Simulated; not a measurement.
# F8Li4Cs4, PBE: a self-consistent calculation at fixed positions

Program: an electronic-structure code (development build), plane waves with its own PAW datasets. The cell matches entry 4343820 of the Crystallography Open Database, at 1.045 times its volume per atom.

## Input

Lengths are in Å, energies in eV and positions fractional. Keys for the starting density, mixing and convergence are left out.

```yaml
crystal:
  lattice:
    - [6.098769, 0.0, 0.0]
    - [3.049385, -5.905963, 0.0]
    - [0.117348, 0.0, -8.299989]
  atoms:
    - { symbol: F, position: [0.663, 0.674, 0.75] }
    - { symbol: F, position: [0.337, 0.326, 0.25] }
    - { symbol: Li, position: [0.459, 0.582, 0.638] }
    - { symbol: Li, position: [0.959, 0.582, 0.862] }
    - { symbol: Li, position: [0.541, 0.418, 0.362] }
    - { symbol: Li, position: [0.041, 0.418, 0.138] }
    - { symbol: Cs, position: [0.6617, 0.1822, 0.9275] }
    - { symbol: Cs, position: [0.1561, 0.1822, 0.5725] }
    - { symbol: Cs, position: [0.3383, 0.8178, 0.0725] }
    - { symbol: Cs, position: [0.8439, 0.8178, 0.4275] }
    - { symbol: F, position: [0.151, 0.698, 0.75] }
    - { symbol: F, position: [0.849, 0.302, 0.25] }
    - { symbol: F, position: [0.601, 0.286, 0.577] }
    - { symbol: F, position: [0.113, 0.286, 0.923] }
    - { symbol: F, position: [0.399, 0.714, 0.423] }
    - { symbol: F, position: [0.887, 0.714, 0.077] }
kpoints:
  mp_grid: { grid: [4, 3, 2], shift: [0.5, 0.5, 0.5] }
magnetization:
  spin_polarized: false
scf:
  occupations: { method: fermi_dirac }
  lower_state_search: "off"
hamiltonian:
  pseudopotentials: { kind: paw }
  xc: pbe
basis:
  ecutwfc: 420
```

## Result

- Free energy: -29991.2562 eV per cell, -1874.4535 eV per atom (its zero depends on the PAW datasets)
- Energy extrapolated to zero smearing: -29991.2562 eV per cell
- Valence electrons: 104
- k-points at the start of the run: 12
- Spin: not polarised

Electrons near each atom are the smooth valence density's integral over a sphere (radii in Å: F 0.96, Li 1.40, Cs 1.40). The spheres may overlap, only waves up to 11 Å⁻¹ are summed, and the values aren't ionic charges.

| Atom | Electrons |
|---|---|
| F 1 | 6.70 |
| F 2 | 6.70 |
| Li 3 | 4.00 |
| Li 4 | 4.00 |
| Li 5 | 4.00 |
| Li 6 | 4.00 |
| Cs 7 | 6.70 |
| Cs 8 | 6.70 |
| Cs 9 | 6.70 |
| Cs 10 | 6.70 |
| F 11 | 6.69 |
| F 12 | 6.69 |
| F 13 | 6.71 |
| F 14 | 6.71 |
| F 15 | 6.71 |
| F 16 | 6.71 |

Long-wave Fourier components of the smooth valence density, as its integral over the cell times exp(-iG·r), in electrons:

| h k l | d, Å | Re | Im |
|---|---|---|---|
| 0 1 0 | 5.906 | -14.4 | 0.00 |
| 1 1 0 | 5.419 | 0.59 | 0.00 |
| 1 0 0 | 5.419 | 0.59 | 0.00 |
| 0 1 1 | 4.812 | -6.70 | 0.00 |
| 0 1 -1 | 4.812 | 6.70 | 0.00 |
| 1 0 1 | 4.564 | 12.9 | 0.00 |
| 1 1 1 | 4.564 | -12.9 | 0.00 |
| 1 1 -1 | 4.511 | -13.5 | 0.00 |
| 1 0 -1 | 4.511 | 13.5 | 0.00 |
| 0 0 2 | 4.150 | -0.50 | 0.00 |
| 0 1 2 | 3.396 | 11.2 | 0.00 |
| 0 1 -2 | 3.396 | 11.2 | 0.00 |
| 1 1 2 | 3.315 | -0.42 | 0.00 |
| 1 0 2 | 3.315 | -0.42 | 0.00 |

This state isn't known to be the ground state.
